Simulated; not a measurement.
# O4HgClSb2, a composed functional: a self-consistent calculation at fixed positions

Program: an electronic-structure code (development build), plane waves with its own PAW datasets. The cell is a known structure type with other elements put in, then strained and with its atoms displaced. It was generated, and needn't be a real material.

## Input

Lengths are in Å, energies in eV and positions fractional. Keys for the starting density, mixing and convergence are left out.

```yaml
crystal:
  lattice:
    - [3.773349, -0.012379, 0.01082]
    - [-0.012379, 3.773549, 0.015549]
    - [0.024913, 0.035801, 8.728781]
  atoms:
    - { symbol: O, position: [0.565856, 0.973319, 0.856637] }
    - { symbol: O, position: [0.101627, 0.478405, 0.858187] }
    - { symbol: O, position: [0.472655, 0.000928, 0.155609] }
    - { symbol: O, position: [0.936065, 0.470684, 0.168989] }
    - { symbol: Hg, position: [0.024345, 0.977121, 0.9985] }
    - { symbol: Cl, position: [0.970331, 0.029369, 0.506475] }
    - { symbol: Sb, position: [0.408487, 0.53071, 0.725018] }
    - { symbol: Sb, position: [0.490367, 0.531964, 0.269433] }
kpoints:
  mp_grid: { grid: [5, 5, 2], shift: [0.5, 0.5, 0.0] }
magnetization:
  spin_polarized: false
scf:
  occupations: { method: fermi_dirac }
  lower_state_search: "off"
hamiltonian:
  pseudopotentials: { kind: paw }
  xc: { exchange: b88, correlation: lyp }
basis:
  ecutwfc: 420
```

## Result

- Free energy: -30198.4633 eV per cell, -3774.8079 eV per atom (its zero depends on the PAW datasets)
- Energy extrapolated to zero smearing: -30198.3885 eV per cell
- Valence electrons: 81
- k-points at the start of the run: 26
- Spin: not polarised

Electrons near each atom are the smooth valence density's integral over a sphere (radii in Å: O 0.95, Hg 1.40, Cl 1.28, Sb 1.40). The spheres may overlap, only waves up to 11 Å⁻¹ are summed, and the values aren't ionic charges.

| Atom | Electrons |
|---|---|
| O 1 | 5.64 |
| O 2 | 5.98 |
| O 3 | 5.69 |
| O 4 | 5.73 |
| Hg 5 | 18.65 |
| Cl 6 | 6.18 |
| Sb 7 | 13.91 |
| Sb 8 | 13.29 |

Long-wave Fourier components of the smooth valence density, as its integral over the cell times exp(-iG·r), in electrons:

| h k l | d, Å | Re | Im |
|---|---|---|---|
| 0 0 1 | 8.729 | 21.7 | -0.44 |
| 0 0 2 | 4.364 | -7.60 | 0.09 |
| 0 1 0 | 3.773 | -1.22 | 4.45 |
| 1 0 0 | 3.773 | -0.81 | -7.41 |
| 0 1 1 | 3.474 | 11.8 | 2.32 |
| 1 0 1 | 3.471 | 17.7 | -0.73 |
| 1 0 -1 | 3.456 | 5.12 | -3.51 |
| 0 1 -1 | 3.453 | 13.5 | 1.44 |
| 0 0 3 | 2.909 | -0.76 | 4.33 |
| 0 1 2 | 2.866 | 30.8 | -1.61 |
| 1 0 2 | 2.862 | 30.3 | 3.35 |
| 1 0 -2 | 2.846 | 28.9 | 2.89 |
| 0 1 -2 | 2.843 | 32.2 | -1.62 |
| 1 -1 0 | 2.677 | 12.5 | 8.99 |

This state isn't known to be the ground state.
